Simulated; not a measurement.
# Ba2Ga6Bi2, PBE0: a self-consistent calculation at fixed positions

Program: an electronic-structure code (development build), plane waves with its own PAW datasets. The cell is a known structure type with other elements put in, then strained and with its atoms displaced. It was generated, and needn't be a real material.

## Input

Lengths are in Å, energies in eV and positions fractional. Keys for the starting density, mixing and convergence are left out.

```yaml
crystal:
  lattice:
    - [3.348923, 3.350539, 4.730121]
    - [3.350294, -3.355211, 4.732457]
    - [3.404901, 3.353829, -4.738218]
  atoms:
    - { symbol: Ba, position: [0.25207, 0.511455, 0.262168] }
    - { symbol: Ba, position: [0.750234, 0.485676, 0.738003] }
    - { symbol: Ga, position: [0.257575, 0.06836, 0.807195] }
    - { symbol: Ga, position: [0.73442, 0.93893, 0.192398] }
    - { symbol: Bi, position: [0.988991, 0.008807, 0.016137] }
    - { symbol: Ga, position: [0.214297, 0.002816, 0.294689] }
    - { symbol: Ga, position: [0.284136, 0.489679, 0.703647] }
    - { symbol: Ga, position: [0.78456, 0.997923, 0.704604] }
    - { symbol: Ga, position: [0.711139, 0.517406, 0.29577] }
    - { symbol: Bi, position: [0.495362, 0.017359, 0.508143] }
kpoints:
  mp_grid: { grid: [2, 2, 2], shift: [0, 0, 0] }
magnetization:
  spin_polarized: false
scf:
  occupations: { method: gaussian, width: 0.0133 }
hamiltonian:
  pseudopotentials: { kind: paw }
  xc: pbe0
basis:
  ecutwfc: 420
```

## Result

The hybrid ran on the mesh above. Its free energy and density were then corrected to a 4×4×3 mesh, by adding the change that a PBE run showed between the two meshes.

- Free energy: -59388.9828 eV per cell, -5938.8983 eV per atom (its zero depends on the PAW datasets)
- Valence electrons: 128
- k-points at the start of the run: 8
- Spin: not polarised

Electrons near each atom are the smooth valence density's integral over a sphere (radii in Å: Ba 1.40, Ga 1.40, Bi 1.40). The spheres may overlap, only waves up to 11 Å⁻¹ are summed, and the values aren't ionic charges.

| Atom | Electrons |
|---|---|
| Ba 1 | 7.50 |
| Ba 2 | 7.50 |
| Ga 3 | 12.31 |
| Ga 4 | 12.44 |
| Bi 5 | 13.42 |
| Ga 6 | 12.39 |
| Ga 7 | 12.44 |
| Ga 8 | 12.37 |
| Ga 9 | 12.35 |
| Bi 10 | 13.70 |

Long-wave Fourier components of the smooth valence density, as its integral over the cell times exp(-iG·r), in electrons:

| h k l | d, Å | Re | Im |
|---|---|---|---|
| 0 0 1 | 5.517 | -5.97 | -0.62 |
| 1 1 0 | 5.481 | -1.39 | 1.06 |
| 0 1 -1 | 5.474 | -2.55 | 1.18 |
| 1 0 0 | 5.471 | -1.94 | 0.37 |
| 0 1 0 | 4.760 | 30.2 | -1.96 |
| 1 0 1 | 4.758 | 30.0 | 0.27 |
| 1 1 -1 | 4.734 | 27.4 | 0.70 |
| 1 1 1 | 3.377 | 0.18 | -1.83 |
| 0 1 -2 | 3.365 | 7.95 | 1.47 |
| 1 0 -1 | 3.364 | 7.32 | 1.51 |
| 1 -1 1 | 3.353 | 6.47 | 0.88 |
| 1 2 -1 | 3.349 | 7.95 | 0.29 |
| 2 1 0 | 3.347 | 9.65 | -0.17 |
| 0 1 1 | 2.879 | 14.6 | -0.36 |

This state isn't known to be the ground state.
